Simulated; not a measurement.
# Ta6Al2C4, r2SCAN: a self-consistent calculation at fixed positions

Program: an electronic-structure code (development build), plane waves with its own PAW datasets. The cell is strained, with displaced atoms. It was generated, and needn't be a real material.

## Input

Lengths are in Å, energies in eV and positions fractional. Keys for the starting density, mixing and convergence are left out.

```yaml
crystal:
  lattice:
    - [1.554923, 2.693522, 0.000788]
    - [-1.552629, 2.692197, -0.001721]
    - [0.015537, -0.003338, 19.246664]
  atoms:
    - { symbol: Ta, position: [0.307934, 0.397036, 0.134179] }
    - { symbol: Ta, position: [0.712435, 0.660861, 0.624207] }
    - { symbol: Ta, position: [0.29985, 0.373317, 0.361099] }
    - { symbol: Ta, position: [0.700662, 0.658686, 0.867006] }
    - { symbol: Ta, position: [0.980289, 0.035032, 0.507101] }
    - { symbol: Ta, position: [0.998756, 0.042564, 0.9966] }
    - { symbol: Al, position: [0.9967, 0.929058, 0.74598] }
    - { symbol: Al, position: [0.940021, 0.076734, 0.241295] }
    - { symbol: C, position: [0.673144, 0.67649, 0.065815] }
    - { symbol: C, position: [0.345376, 0.345695, 0.568907] }
    - { symbol: C, position: [0.61091, 0.668186, 0.433727] }
    - { symbol: C, position: [0.355641, 0.353245, 0.929774] }
kpoints:
  mp_grid: { grid: [7, 7, 1], shift: [0.0, 0.0, 0.0] }
magnetization:
  spin_polarized: false
scf:
  occupations: { method: fermi_dirac }
  lower_state_search: "off"
hamiltonian:
  pseudopotentials: { kind: paw }
  xc: r2scan
basis:
  ecutwfc: 500
```

## Result

- Free energy: -61759.6570 eV per cell, -5146.6381 eV per atom (its zero depends on the PAW datasets)
- Energy extrapolated to zero smearing: -61759.5977 eV per cell
- Valence electrons: 100
- k-points at the start of the run: 25
- Spin: not polarised

Electrons near each atom are the smooth valence density's integral over a sphere (radii in Å: Ta 1.40, Al 1.40, C 1.06). The spheres may overlap, only waves up to 11 Å⁻¹ are summed, and the values aren't ionic charges.

| Atom | Electrons |
|---|---|
| Ta 1 | 11.44 |
| Ta 2 | 11.76 |
| Ta 3 | 11.23 |
| Ta 4 | 11.49 |
| Ta 5 | 11.76 |
| Ta 6 | 11.64 |
| Al 7 | 2.07 |
| Al 8 | 2.25 |
| C 9 | 4.09 |
| C 10 | 4.40 |
| C 11 | 3.99 |
| C 12 | 4.20 |

Long-wave Fourier components of the smooth valence density, as the integral over the cell of the density times exp(-iG·r), in electrons:

| h k l | d, Å | Re | Im |
|---|---|---|---|
| 0 0 1 | 19.247 | -0.14 | 0.13 |
| 0 0 2 | 9.623 | 24.3 | -1.08 |
| 0 0 3 | 6.415 | -0.87 | 4.92 |
| 0 0 4 | 4.812 | -17.3 | -3.65 |
| 0 0 5 | 3.849 | 0.96 | 4.68 |
| 0 0 6 | 3.208 | 11.9 | -0.58 |
| 0 0 7 | 2.749 | 1.16 | -1.60 |
| 1 1 0 | 2.693 | -2.99 | 0.32 |
| 1 0 0 | 2.693 | -0.02 | 1.00 |
| 0 1 0 | 2.691 | -7.55 | -0.34 |
| 1 0 1 | 2.667 | -12.9 | 0.52 |
| 1 1 -1 | 2.667 | -10.3 | 1.70 |
| 1 1 1 | 2.667 | 10.8 | -2.04 |
| 1 0 -1 | 2.666 | 13.1 | -1.48 |

This state isn't known to be the ground state.
